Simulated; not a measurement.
# Cs2Y2Cd2Se6, a composed functional: a self-consistent calculation at fixed positions

Program: an electronic-structure code (development build), plane waves with its own PAW datasets. The cell is a known structure type with other elements put in, at an estimated volume, with no exact symmetry. It was generated, and needn't be a real material.

## Input

Lengths are in Å, energies in eV and positions fractional. Keys for the starting density, mixing and convergence are left out.

```yaml
crystal:
  lattice:
    - [4.11197164, -0.02676779, 0.01379515]
    - [2.10593644, -7.78370519, 0.00807066]
    - [-0.03601002, 0.00164101, -10.77486533]
  atoms:
    - { symbol: Cs, position: [0.769598, 0.525683, 0.767606] }
    - { symbol: Cs, position: [0.241, 0.47792, 0.258763] }
    - { symbol: "Y", position: [0.967342, 0.982232, 0.99529] }
    - { symbol: "Y", position: [0.015915, 0.989718, 0.473718] }
    - { symbol: Cd, position: [0.524673, 0.088983, 0.769451] }
    - { symbol: Cd, position: [0.53832, 0.882083, 0.241789] }
    - { symbol: Se, position: [0.422579, 0.236831, 0.952243] }
    - { symbol: Se, position: [0.562717, 0.765529, 0.454533] }
    - { symbol: Se, position: [0.657595, 0.727554, 0.059963] }
    - { symbol: Se, position: [0.355458, 0.238232, 0.552662] }
    - { symbol: Se, position: [0.027338, 0.860771, 0.752896] }
    - { symbol: Se, position: [0.954639, 0.118496, 0.23643] }
kpoints:
  mp_grid: { grid: [5, 3, 2], shift: [0.5, 0.0, 0.5] }
magnetization:
  spin_polarized: false
scf:
  occupations: { method: cold, width: 0.0149 }
  lower_state_search: "off"
hamiltonian:
  pseudopotentials: { kind: paw }
  xc: { exchange: pbe, correlation: vwn5 }
basis:
  ecutwfc: 420
```

## Result

- Free energy: -68934.2797 eV per cell, -5744.5233 eV per atom (its zero depends on the PAW datasets)
- Energy extrapolated to zero smearing: -68934.2797 eV per cell
- Valence electrons: 176
- k-points at the start of the run: 15
- Spin: not polarised

Electrons near each atom are the smooth valence density's integral over a sphere (radii in Å: Cs 1.40, Y 1.40, Cd 1.40, Se 1.40). The spheres may overlap, only waves up to 11 Å⁻¹ are summed, and the values aren't ionic charges.

| Atom | Electrons |
|---|---|
| Cs 1 | 6.75 |
| Cs 2 | 6.73 |
| Y 3 | 8.94 |
| Y 4 | 8.96 |
| Cd 5 | 19.12 |
| Cd 6 | 19.08 |
| Se 7 | 15.33 |
| Se 8 | 15.31 |
| Se 9 | 15.30 |
| Se 10 | 15.12 |
| Se 11 | 15.28 |
| Se 12 | 15.22 |

Long-wave Fourier components of the smooth valence density, as its integral over the cell times exp(-iG·r), in electrons:

| h k l | d, Å | Re | Im |
|---|---|---|---|
| 0 0 1 | 10.775 | 5.17 | -1.87 |
| 0 1 0 | 7.770 | 56.2 | 5.69 |
| 0 1 -1 | 6.303 | -16.8 | -1.60 |
| 0 1 1 | 6.301 | 17.2 | -0.67 |
| 0 0 2 | 5.387 | -13.0 | 2.98 |
| 0 1 -2 | 4.428 | -19.9 | -7.39 |
| 0 1 2 | 4.427 | -15.6 | 0.48 |
| 1 1 0 | 3.988 | -26.5 | 5.52 |
| 1 0 0 | 3.962 | -29.4 | 7.78 |
| 0 2 0 | 3.885 | -20.8 | -1.51 |
| 1 1 -1 | 3.748 | 33.0 | 9.73 |
| 1 1 1 | 3.732 | -34.9 | 7.30 |
| 1 0 -1 | 3.727 | -8.16 | 12.6 |
| 1 0 1 | 3.711 | 8.38 | 11.9 |

This state isn't known to be the ground state.
